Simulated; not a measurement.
# Se4Cl4Hg6, r2SCAN: a self-consistent calculation at fixed positions

Program: an electronic-structure code (development build), plane waves with its own PAW datasets. The cell is strained, with displaced atoms. It was generated, and needn't be a real material.

## Input

Lengths are in Å, energies in eV and positions fractional. Keys for the starting density, mixing and convergence are left out.

```yaml
crystal:
  lattice:
    - [-4.458662, 4.405473, 4.556771]
    - [4.640669, -4.393645, 4.72695]
    - [4.601524, 4.536507, -4.544944]
  atoms:
    - { symbol: Se, position: [0.553549, 0.547991, 0.55039] }
    - { symbol: Se, position: [0.487239, 0.99645, 0.934788] }
    - { symbol: Se, position: [0.931048, 0.483304, 0.990202] }
    - { symbol: Se, position: [0.992741, 0.941167, 0.493099] }
    - { symbol: Cl, position: [0.019479, 0.030614, 0.028123] }
    - { symbol: Cl, position: [0.524751, 0.009955, 0.497791] }
    - { symbol: Cl, position: [0.480837, 0.500885, 0.008876] }
    - { symbol: Cl, position: [0.001241, 0.476612, 0.498242] }
    - { symbol: Hg, position: [0.222656, 0.552571, 0.289795] }
    - { symbol: Hg, position: [0.756582, 0.942419, 0.197281] }
    - { symbol: Hg, position: [0.305016, 0.239849, 0.53531] }
    - { symbol: Hg, position: [0.210622, 0.751026, 0.964852] }
    - { symbol: Hg, position: [0.559312, 0.303338, 0.244116] }
    - { symbol: Hg, position: [0.953687, 0.204791, 0.765782] }
kpoints:
  mp_grid: { grid: [3, 3, 3], shift: [0.5, 0.5, 0.0] }
magnetization:
  spin_polarized: false
scf:
  occupations: { method: cold, width: 0.2094 }
  lower_state_search: "off"
hamiltonian:
  pseudopotentials: { kind: paw }
  xc: r2scan
basis:
  ecutwfc: 500
```

## Result

- Free energy: -109220.8365 eV per cell, -7801.4883 eV per atom (its zero depends on the PAW datasets)
- Energy extrapolated to zero smearing: -109220.8365 eV per cell
- Valence electrons: 212
- k-points at the start of the run: 14
- Spin: not polarised

Electrons near each atom are the smooth valence density's integral over a sphere (radii in Å: Se 1.40, Cl 1.28, Hg 1.40). The spheres may overlap, only waves up to 11 Å⁻¹ are summed, and the values aren't ionic charges.

| Atom | Electrons |
|---|---|
| Se 1 | 14.94 |
| Se 2 | 14.95 |
| Se 3 | 15.11 |
| Se 4 | 15.01 |
| Cl 5 | 6.19 |
| Cl 6 | 6.18 |
| Cl 7 | 6.18 |
| Cl 8 | 6.18 |
| Hg 9 | 18.57 |
| Hg 10 | 18.57 |
| Hg 11 | 18.49 |
| Hg 12 | 18.48 |
| Hg 13 | 18.51 |
| Hg 14 | 18.55 |

Long-wave Fourier components of the smooth valence density, as its integral over the cell times exp(-iG·r), in electrons:

| h k l | d, Å | Re | Im |
|---|---|---|---|
| 0 1 0 | 6.677 | -0.13 | -15.9 |
| 0 0 1 | 6.525 | 3.16 | -17.4 |
| 1 0 0 | 6.443 | 2.11 | -12.3 |
| 0 1 -1 | 6.432 | -3.19 | 11.7 |
| 1 0 -1 | 6.420 | 1.75 | -11.2 |
| 1 -1 0 | 6.324 | -3.13 | 12.4 |
| 1 1 -1 | 4.639 | -53.0 | -4.16 |
| 1 -1 -1 | 4.617 | -53.2 | 5.74 |
| 1 -1 1 | 4.469 | -55.6 | 2.30 |
| 0 1 1 | 3.845 | 14.4 | 27.5 |
| 1 1 0 | 3.834 | 13.6 | 24.4 |
| 0 2 -1 | 3.787 | -16.2 | 27.3 |
| 1 -2 0 | 3.759 | 20.5 | 26.6 |
| 1 0 1 | 3.756 | 13.1 | 21.8 |

This state isn't known to be the ground state.
